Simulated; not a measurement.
# ClLuPd2, PBE: a self-consistent calculation at fixed positions

Program: an electronic-structure code (development build), plane waves with its own PAW datasets. The cell is a known structure type with other elements put in, then strained and with its atoms displaced. It was generated, and needn't be a real material.

## Input

Lengths are in Å, energies in eV and positions fractional. Keys for the starting density, mixing and convergence are left out.

```yaml
crystal:
  lattice:
    - [-0.000205, 3.321638, 3.32205]
    - [3.3192, 0.000366, 3.321479]
    - [3.318476, 3.320343, 0.00109]
  atoms:
    - { symbol: Cl, position: [0.464575, 0.528392, 0.541259] }
    - { symbol: Lu, position: [0.997641, 0.014395, 0.963328] }
    - { symbol: Pd, position: [0.168578, 0.358146, 0.203568] }
    - { symbol: Pd, position: [0.68509, 0.648877, 0.787874] }
kpoints:
  mp_grid: { grid: [5, 5, 5], shift: [0.0, 0.0, 0.0] }
magnetization:
  spin_polarized: false
scf:
  occupations: { method: fermi_dirac, width: 0.0115 }
  lower_state_search: "off"
hamiltonian:
  pseudopotentials: { kind: paw }
  xc: pbe
basis:
  ecutwfc: 420
```

## Result

- Free energy: -29757.9447 eV per cell, -7439.4862 eV per atom (its zero depends on the PAW datasets)
- Energy extrapolated to zero smearing: -29757.9444 eV per cell
- Valence electrons: 68
- k-points at the start of the run: 63
- Spin: not polarised

Electrons near each atom are the smooth valence density's integral over a sphere (radii in Å: Cl 1.28, Lu 1.40, Pd 1.40). The spheres may overlap, only waves up to 11 Å⁻¹ are summed, and the values aren't ionic charges.

| Atom | Electrons |
|---|---|
| Cl 1 | 6.30 |
| Lu 2 | 23.07 |
| Pd 3 | 17.40 |
| Pd 4 | 17.54 |

Long-wave Fourier components of the smooth valence density, as its integral over the cell times exp(-iG·r), in electrons:

| h k l | d, Å | Re | Im |
|---|---|---|---|
| 1 0 0 | 3.835 | 16.3 | -0.12 |
| 1 1 1 | 3.834 | 22.9 | 8.02 |
| 0 1 0 | 3.834 | -1.93 | -0.59 |
| 0 0 1 | 3.833 | 21.7 | 5.73 |
| 1 1 0 | 3.321 | 3.33 | -9.96 |
| 1 0 1 | 3.321 | 0.39 | -6.88 |
| 0 1 1 | 3.319 | -1.72 | 0.81 |
| 2 1 1 | 2.349 | 27.2 | 16.6 |
| 1 2 1 | 2.348 | 25.4 | 4.35 |
| 1 -1 0 | 2.348 | 28.6 | 8.81 |
| 0 1 -1 | 2.348 | 26.9 | -4.93 |
| 1 0 -1 | 2.348 | 32.5 | 5.46 |
| 1 1 2 | 2.347 | 31.7 | 13.2 |
| 2 2 1 | 2.003 | 3.68 | -8.32 |

This state isn't known to be the ground state.
